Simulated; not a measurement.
# As2B2K4, r2SCAN: a self-consistent calculation at fixed positions

Program: an electronic-structure code (development build), plane waves with its own PAW datasets. The cell is a known structure type with other elements put in, at an estimated volume. It was generated, and needn't be a real material.

## Input

Lengths are in Å, energies in eV and positions fractional. Keys for the starting density, mixing and convergence are left out.

```yaml
crystal:
  lattice:
    - [4.796903, 3.761069, 0.0]
    - [4.796903, -3.761069, 0.0]
    - [0.0, 0.0, -5.830782]
  atoms:
    - { symbol: As, position: [0.24794, 0.75206, 0.75] }
    - { symbol: As, position: [0.75206, 0.24794, 0.25] }
    - { symbol: B, position: [0.5, 0.5, 0.0] }
    - { symbol: B, position: [0.5, 0.5, 0.5] }
    - { symbol: K, position: [0.69043, 0.96835, 0.75] }
    - { symbol: K, position: [0.30957, 0.03165, 0.25] }
    - { symbol: K, position: [0.96835, 0.69043, 0.25] }
    - { symbol: K, position: [0.03165, 0.30957, 0.75] }
kpoints:
  mp_grid: { grid: [3, 3, 3], shift: [0.0, 0.0, 0.0] }
magnetization:
  spin_polarized: false
scf:
  occupations: { method: fermi_dirac }
  lower_state_search: "off"
hamiltonian:
  pseudopotentials: { kind: paw }
  xc: r2scan
basis:
  ecutwfc: 500
```

## Result

- Free energy: -16208.0562 eV per cell, -2026.0070 eV per atom (its zero depends on the PAW datasets)
- Energy extrapolated to zero smearing: -16207.9383 eV per cell
- Valence electrons: 72
- k-points at the start of the run: 8
- Spin: not polarised

Electrons near each atom are the smooth valence density's integral over a sphere (radii in Å: As 1.40, B 1.15, K 1.40). The spheres may overlap, only waves up to 11 Å⁻¹ are summed, and the values aren't ionic charges.

| Atom | Electrons |
|---|---|
| As 1 | 13.96 |
| As 2 | 13.96 |
| B 3 | 2.17 |
| B 4 | 2.17 |
| K 5 | 7.86 |
| K 6 | 7.86 |
| K 7 | 7.86 |
| K 8 | 7.86 |

Long-wave Fourier components of the smooth valence density, as its integral over the cell times exp(-iG·r), in electrons:

| h k l | d, Å | Re | Im |
|---|---|---|---|
| 0 1 0 | 5.920 | 4.50 | 0.00 |
| 1 0 0 | 5.920 | 4.50 | 0.00 |
| 1 1 0 | 4.797 | 15.2 | 0.00 |
| 0 1 1 | 4.154 | -14.7 | 0.00 |
| 0 1 -1 | 4.154 | 14.7 | 0.00 |
| 1 0 1 | 4.154 | 14.7 | 0.00 |
| 1 0 -1 | 4.154 | -14.7 | 0.00 |
| 1 -1 0 | 3.761 | -23.8 | 0.00 |
| 1 -1 1 | 3.161 | -19.9 | 0.00 |
| 1 -1 -1 | 3.161 | 19.9 | 0.00 |
| 0 2 0 | 2.960 | -15.6 | 0.00 |
| 2 0 0 | 2.960 | -15.6 | 0.00 |
| 1 2 0 | 2.943 | -14.8 | 0.00 |
| 2 1 0 | 2.943 | -14.8 | 0.00 |

This state isn't known to be the ground state.
